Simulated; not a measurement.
# Si2Er, PBE: a self-consistent calculation at fixed positions

Program: an electronic-structure code (development build), plane waves with its own PAW datasets. The cell is a known structure type with other elements put in, at an estimated volume. It was generated, and needn't be a real material.

## Input

Lengths are in Å, energies in eV and positions fractional. Keys for the starting density, mixing and convergence are left out.

```yaml
crystal:
  lattice:
    - [3.669913, 0.0, 0.0]
    - [-1.834956, 3.178238, 0.0]
    - [0.0, 0.0, 4.329569]
  atoms:
    - { symbol: Si, position: [0.3333, 0.6667, 0.5] }
    - { symbol: Si, position: [0.6666, 0.3333, 0.5] }
    - { symbol: Er, position: [0.0, 0.0, 0.0] }
kpoints:
  mp_grid: { grid: [6, 6, 4], shift: [0.0, 0.0, 0.5] }
magnetization:
  spin_polarized: false
scf:
  occupations: { method: fermi_dirac }
  lower_state_search: "off"
hamiltonian:
  pseudopotentials: { kind: paw }
  xc: pbe
basis:
  ecutwfc: 420
```

## Result

- Free energy: -13358.5009 eV per cell, -4452.8336 eV per atom (its zero depends on the PAW datasets)
- Energy extrapolated to zero smearing: -13358.2686 eV per cell
- Valence electrons: 30
- k-points at the start of the run: 26
- Spin: not polarised

Electrons near each atom are the smooth valence density's integral over a sphere (radii in Å: Si 1.40, Er 1.40). The spheres may overlap, only waves up to 11 Å⁻¹ are summed, and the values aren't ionic charges.

| Atom | Electrons |
|---|---|
| Si 1 | 4.18 |
| Si 2 | 4.18 |
| Er 3 | 20.16 |

Long-wave Fourier components of the smooth valence density, as its integral over the cell times exp(-iG·r), in electrons:

| h k l | d, Å | Re | Im |
|---|---|---|---|
| 0 0 1 | 4.330 | 13.2 | 0.00 |
| 0 1 0 | 3.178 | 13.8 | 0.00 |
| 1 -1 0 | 3.178 | 13.8 | 0.00 |
| 1 0 0 | 3.178 | 13.8 | 0.00 |
| 0 1 1 | 2.562 | 13.6 | 0.00 |
| 0 1 -1 | 2.562 | 13.6 | 0.00 |
| 1 0 1 | 2.562 | 13.6 | 0.00 |
| 1 0 -1 | 2.562 | 13.6 | 0.00 |
| 1 -1 1 | 2.562 | 13.6 | 0.00 |
| 1 -1 -1 | 2.562 | 13.6 | 0.00 |
| 0 0 2 | 2.165 | 11.5 | 0.00 |
| 1 1 0 | 1.835 | 8.98 | 0.00 |
| 1 -2 0 | 1.835 | 8.98 | 0.00 |
| 2 -1 0 | 1.835 | 8.98 | 0.00 |

This state isn't known to be the ground state.
